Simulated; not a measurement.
# H9Cs3B3, a composed functional: a self-consistent calculation at fixed positions

Program: an electronic-structure code (development build), plane waves with its own PAW datasets. The cell is a known structure type with other elements put in, then strained and with its atoms displaced. It was generated, and needn't be a real material.

## Input

Lengths are in Å, energies in eV and positions fractional. Keys for the starting density, mixing and convergence are left out.

```yaml
crystal:
  lattice:
    - [2.981559, 5.188414, 0.037126]
    - [-3.017388, 5.2091, 0.007028]
    - [-2.969543, 1.773667, 7.216593]
  atoms:
    - { symbol: H, position: [0.6972, 0.035161, 0.667973] }
    - { symbol: H, position: [0.300592, 0.000322, 0.679426] }
    - { symbol: H, position: [0.696913, 0.609894, 0.683353] }
    - { symbol: H, position: [0.71085, 0.984724, 0.330204] }
    - { symbol: H, position: [0.299374, 0.977261, 0.329673] }
    - { symbol: H, position: [0.293832, 0.400056, 0.320205] }
    - { symbol: H, position: [0.510101, 0.470179, 0.008682] }
    - { symbol: H, position: [0.994388, 0.515276, 0.997149] }
    - { symbol: H, position: [0.493365, 0.00965, 0.997261] }
    - { symbol: Cs, position: [0.006808, 0.990598, 0.005838] }
    - { symbol: Cs, position: [0.205064, 0.572557, 0.638111] }
    - { symbol: Cs, position: [0.79394, 0.413014, 0.365818] }
    - { symbol: B, position: [0.501143, 0.00225, 0.503849] }
    - { symbol: B, position: [0.381655, 0.237567, 0.131321] }
    - { symbol: B, position: [0.626509, 0.738584, 0.865813] }
kpoints:
  mp_grid: { grid: [4, 4, 3], shift: [0.0, 0.0, 0.0] }
magnetization:
  spin_polarized: false
scf:
  occupations: { method: fermi_dirac }
  lower_state_search: "off"
hamiltonian:
  pseudopotentials: { kind: paw }
  xc: { exchange: { rpbe: 0.13, rpw86: 0.87 }, correlation: lda }
basis:
  ecutwfc: 420
```

## Result

- Free energy: -17976.1707 eV per cell, -1198.4114 eV per atom (its zero depends on the PAW datasets)
- Energy extrapolated to zero smearing: -17976.1446 eV per cell
- Valence electrons: 45
- k-points at the start of the run: 26
- Spin: not polarised

Electrons near each atom are the smooth valence density's integral over a sphere (radii in Å: H 0.66, Cs 1.40, B 1.15). The spheres may overlap, only waves up to 11 Å⁻¹ are summed, and the values aren't ionic charges.

| Atom | Electrons |
|---|---|
| H 1 | 0.61 |
| H 2 | 0.61 |
| H 3 | 0.62 |
| H 4 | 0.61 |
| H 5 | 0.61 |
| H 6 | 0.61 |
| H 7 | 0.60 |
| H 8 | 0.60 |
| H 9 | 0.59 |
| Cs 10 | 6.71 |
| Cs 11 | 6.71 |
| Cs 12 | 6.71 |
| B 13 | 2.12 |
| B 14 | 2.07 |
| B 15 | 2.08 |

Long-wave Fourier components of the smooth valence density, as its integral over the cell times exp(-iG·r), in electrons:

| h k l | d, Å | Re | Im |
|---|---|---|---|
| 0 0 1 | 7.224 | -1.03 | -0.07 |
| 0 1 1 | 5.062 | 0.20 | -0.02 |
| 1 0 0 | 5.053 | 1.10 | -0.13 |
| 1 1 0 | 5.045 | 0.68 | 0.33 |
| 0 1 0 | 4.705 | -0.76 | -0.23 |
| 1 1 1 | 4.703 | -0.64 | -0.47 |
| 1 0 -1 | 4.650 | -0.83 | -0.06 |
| 1 0 1 | 3.768 | 5.78 | -0.43 |
| 0 1 2 | 3.748 | 6.46 | -0.46 |
| 1 1 -1 | 3.735 | 6.09 | 0.50 |
| 0 0 2 | 3.612 | 3.97 | -0.28 |
| 1 1 2 | 3.343 | 10.3 | 0.25 |
| 0 1 -1 | 3.340 | 10.0 | 0.67 |
| 1 0 -2 | 3.303 | 9.72 | 0.11 |

This state isn't known to be the ground state.
